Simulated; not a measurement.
# Ti2Gd2Si2, PBE: a self-consistent calculation at fixed positions

Program: an electronic-structure code (development build), plane waves with its own PAW datasets. The cell is strained, with displaced atoms. It was generated, and needn't be a real material.

## Input

Lengths are in Å, energies in eV and positions fractional. Keys for the starting density, mixing and convergence are left out.

```yaml
crystal:
  lattice:
    - [3.950473, 0.034921, 0.038204]
    - [0.034921, 4.041536, -0.005429]
    - [0.072139, -0.010251, 7.484947]
  atoms:
    - { symbol: Ti, position: [0.734596, 0.274019, 0.99591] }
    - { symbol: Ti, position: [0.247183, 0.768408, 0.995318] }
    - { symbol: Gd, position: [0.240514, 0.254674, 0.648963] }
    - { symbol: Gd, position: [0.733045, 0.7389, 0.363246] }
    - { symbol: Si, position: [0.255838, 0.260618, 0.239558] }
    - { symbol: Si, position: [0.743623, 0.75661, 0.755473] }
kpoints:
  mp_grid: { grid: [5, 5, 3], shift: [0.0, 0.0, 0.5] }
magnetization:
  spin_polarized: false
scf:
  occupations: { method: fermi_dirac }
  lower_state_search: "off"
hamiltonian:
  pseudopotentials: { kind: paw }
  xc: pbe
basis:
  ecutwfc: 420
```

## Result

- Free energy: -24924.8502 eV per cell, -4154.1417 eV per atom (its zero depends on the PAW datasets)
- Energy extrapolated to zero smearing: -24924.0124 eV per cell
- Valence electrons: 68
- k-points at the start of the run: 38
- Spin: not polarised

Electrons near each atom are the smooth valence density's integral over a sphere (radii in Å: Ti 1.40, Gd 1.40, Si 1.40). The spheres may overlap, only waves up to 11 Å⁻¹ are summed, and the values aren't ionic charges.

| Atom | Electrons |
|---|---|
| Ti 1 | 10.96 |
| Ti 2 | 10.95 |
| Gd 3 | 15.95 |
| Gd 4 | 15.93 |
| Si 5 | 3.48 |
| Si 6 | 3.54 |

Long-wave Fourier components of the smooth valence density, as its integral over the cell times exp(-iG·r), in electrons:

| h k l | d, Å | Re | Im |
|---|---|---|---|
| 0 0 1 | 7.484 | 2.02 | 1.39 |
| 0 1 0 | 4.041 | -1.67 | 0.02 |
| 1 0 0 | 3.950 | -1.47 | -0.09 |
| 0 0 2 | 3.742 | 7.70 | 1.25 |
| 0 1 -1 | 3.560 | -14.9 | -1.26 |
| 0 1 1 | 3.551 | 15.8 | -0.19 |
| 1 0 1 | 3.521 | 15.0 | 0.75 |
| 1 0 -1 | 3.465 | -15.5 | -2.28 |
| 1 1 0 | 2.850 | -8.00 | -3.01 |
| 1 -1 0 | 2.800 | 8.12 | -1.25 |
| 0 1 -2 | 2.750 | 19.0 | 1.90 |
| 1 0 2 | 2.743 | -19.3 | -0.17 |
| 0 1 2 | 2.742 | -19.0 | 1.05 |
| 1 0 -2 | 2.691 | 18.0 | 2.95 |

This state isn't known to be the ground state.
